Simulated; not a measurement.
# Ho2Cr2O8, a composed functional: a self-consistent calculation at fixed positions

Program: an electronic-structure code (development build), plane waves with its own PAW datasets. The cell is strained, with displaced atoms. It was generated, and needn't be a real material.

## Input

Lengths are in Å, energies in eV and positions fractional. Keys for the starting density, mixing and convergence are left out.

```yaml
crystal:
  lattice:
    - [-3.478115, 3.449418, 3.02721]
    - [3.482886, -3.480085, 3.067549]
    - [3.481982, 3.483952, -3.062118]
  atoms:
    - { symbol: Ho, position: [0.988637, 0.999951, 0.997616] }
    - { symbol: Ho, position: [0.746963, 0.248922, 0.496986] }
    - { symbol: Cr, position: [0.503766, 0.504921, 0.00585] }
    - { symbol: Cr, position: [0.255642, 0.763802, 0.506356] }
    - { symbol: O, position: [0.506378, 0.325641, 0.179711] }
    - { symbol: O, position: [0.081316, 0.403639, 0.315658] }
    - { symbol: O, position: [0.155516, 0.331691, 0.817785] }
    - { symbol: O, position: [0.086745, 0.752155, 0.679378] }
    - { symbol: O, position: [0.235678, 0.918539, 0.311159] }
    - { symbol: O, position: [0.664616, 0.478068, 0.806854] }
    - { symbol: O, position: [0.596941, 0.917387, 0.674353] }
    - { symbol: O, position: [0.655525, 0.84797, 0.176776] }
kpoints:
  mp_grid: { grid: [4, 4, 4], shift: [0.0, 0.0, 0.0] }
magnetization:
  spin_polarized: false
scf:
  occupations: { method: fermi_dirac }
  lower_state_search: standard
hamiltonian:
  pseudopotentials: { kind: paw }
  xc: { exchange: r2scan, correlation: pbesol }
basis:
  ecutwfc: 500
```

## Result

- Free energy: -34021.7560 eV per cell, -2835.1463 eV per atom (its zero depends on the PAW datasets)
- Energy extrapolated to zero smearing: -34021.3567 eV per cell
- Valence electrons: 118
- k-points at the start of the run: 36
- Spin: not polarised

Electrons near each atom are the smooth valence density's integral over a sphere (radii in Å: Ho 1.40, Cr 1.40, O 0.95). The spheres may overlap, only waves up to 11 Å⁻¹ are summed, and the values aren't ionic charges.

| Atom | Electrons |
|---|---|
| Ho 1 | 18.99 |
| Ho 2 | 19.04 |
| Cr 3 | 17.13 |
| Cr 4 | 17.43 |
| O 5 | 5.84 |
| O 6 | 5.81 |
| O 7 | 5.86 |
| O 8 | 5.90 |
| O 9 | 5.84 |
| O 10 | 5.81 |
| O 11 | 5.92 |
| O 12 | 5.88 |

Long-wave Fourier components of the smooth valence density, as its integral over the cell times exp(-iG·r), in electrons:

| h k l | d, Å | Re | Im |
|---|---|---|---|
| 0 0 1 | 4.916 | -0.14 | -0.08 |
| 1 -1 0 | 4.911 | -0.97 | 0.65 |
| 0 1 -1 | 4.600 | 3.43 | 3.70 |
| 0 1 0 | 4.590 | 4.22 | -3.45 |
| 1 0 -1 | 4.583 | 3.78 | -3.18 |
| 1 0 0 | 4.555 | 1.97 | 4.08 |
| 1 -1 -1 | 3.482 | 56.1 | 2.02 |
| 1 -1 1 | 3.467 | 56.2 | 1.70 |
| 1 1 -1 | 3.047 | 0.34 | 0.83 |
| 1 -2 0 | 2.777 | -3.12 | 4.38 |
| 1 0 -2 | 2.776 | -2.09 | -2.65 |
| 0 1 -2 | 2.776 | -2.77 | 2.42 |
| 1 -2 1 | 2.775 | -3.18 | -1.99 |
| 0 1 1 | 2.769 | -3.52 | -2.68 |

This state isn't known to be the ground state.
